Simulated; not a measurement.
# CrO3K, r2SCAN: a self-consistent calculation at fixed positions

Program: an electronic-structure code (development build), plane waves with its own PAW datasets. The cell is a known structure type with other elements put in, at an estimated volume. It was generated, and needn't be a real material.

## Input

Lengths are in Å, energies in eV and positions fractional. Keys for the starting density, mixing and convergence are left out.

```yaml
crystal:
  lattice:
    - [3.72889201, 0.0, 0.0]
    - [0.0, 3.72889201, 0.0]
    - [0.0, 0.0, 3.72889201]
  atoms:
    - { symbol: Cr, position: [0.0, 0.0, 0.0], spin: 1.0 }
    - { symbol: O, position: [0.5, 0.0, 0.0] }
    - { symbol: O, position: [0.0, 0.5, 0.0] }
    - { symbol: O, position: [0.0, 0.0, 0.5] }
    - { symbol: K, position: [0.5, 0.5, 0.5] }
kpoints:
  mp_grid: { grid: [5, 5, 5], shift: [0.0, 0.0, 0.0] }
magnetization:
  spin_polarized: true
scf:
  occupations: { method: fermi_dirac }
hamiltonian:
  pseudopotentials: { kind: paw }
  xc: r2scan
basis:
  ecutwfc: 500
```

## Result

- Free energy: -6632.1471 eV per cell, -1326.4294 eV per atom (its zero depends on the PAW datasets)
- Energy extrapolated to zero smearing: -6632.1223 eV per cell
- Valence electrons: 41
- k-points at the start of the run: 10
- Spin: collinear
- Total spin moment of the cell: about 0.8 μB

Electrons near each atom are the smooth valence density's integral over a sphere (radii in Å: Cr 1.40, O 0.95, K 1.40). The spheres may overlap, only waves up to 11 Å⁻¹ are summed, and the values aren't ionic charges. The spin moments are the program's own, from other spheres that don't overlap.

| Atom | Electrons | Spin moment, μB |
|---|---|---|
| Cr 1 | 15.06 | 0.82 |
| O 2 | 5.73 | -0.05 |
| O 3 | 5.73 | -0.05 |
| O 4 | 5.73 | -0.05 |
| K 5 | 8.05 | -0.01 |

Long-wave Fourier components of the smooth valence density, as its integral over the cell times exp(-iG·r), in electrons:

| h k l | d, Å | Re | Im |
|---|---|---|---|
| 0 0 1 | 3.729 | 9.26 | 0.00 |
| 0 1 0 | 3.729 | 9.26 | 0.00 |
| 1 0 0 | 3.729 | 9.26 | 0.00 |
| 0 1 1 | 2.637 | 8.68 | 0.00 |
| 0 1 -1 | 2.637 | 8.68 | 0.00 |
| 1 0 1 | 2.637 | 8.68 | 0.00 |
| 1 0 -1 | 2.637 | 8.68 | 0.00 |
| 1 1 0 | 2.637 | 8.68 | 0.00 |
| 1 -1 0 | 2.637 | 8.68 | 0.00 |
| 1 1 1 | 2.153 | -6.34 | 0.00 |
| 1 1 -1 | 2.153 | -6.34 | 0.00 |
| 1 -1 1 | 2.153 | -6.34 | 0.00 |
| 1 -1 -1 | 2.153 | -6.34 | 0.00 |
| 0 0 2 | 1.864 | 16.7 | 0.00 |

This state isn't known to be the ground state.
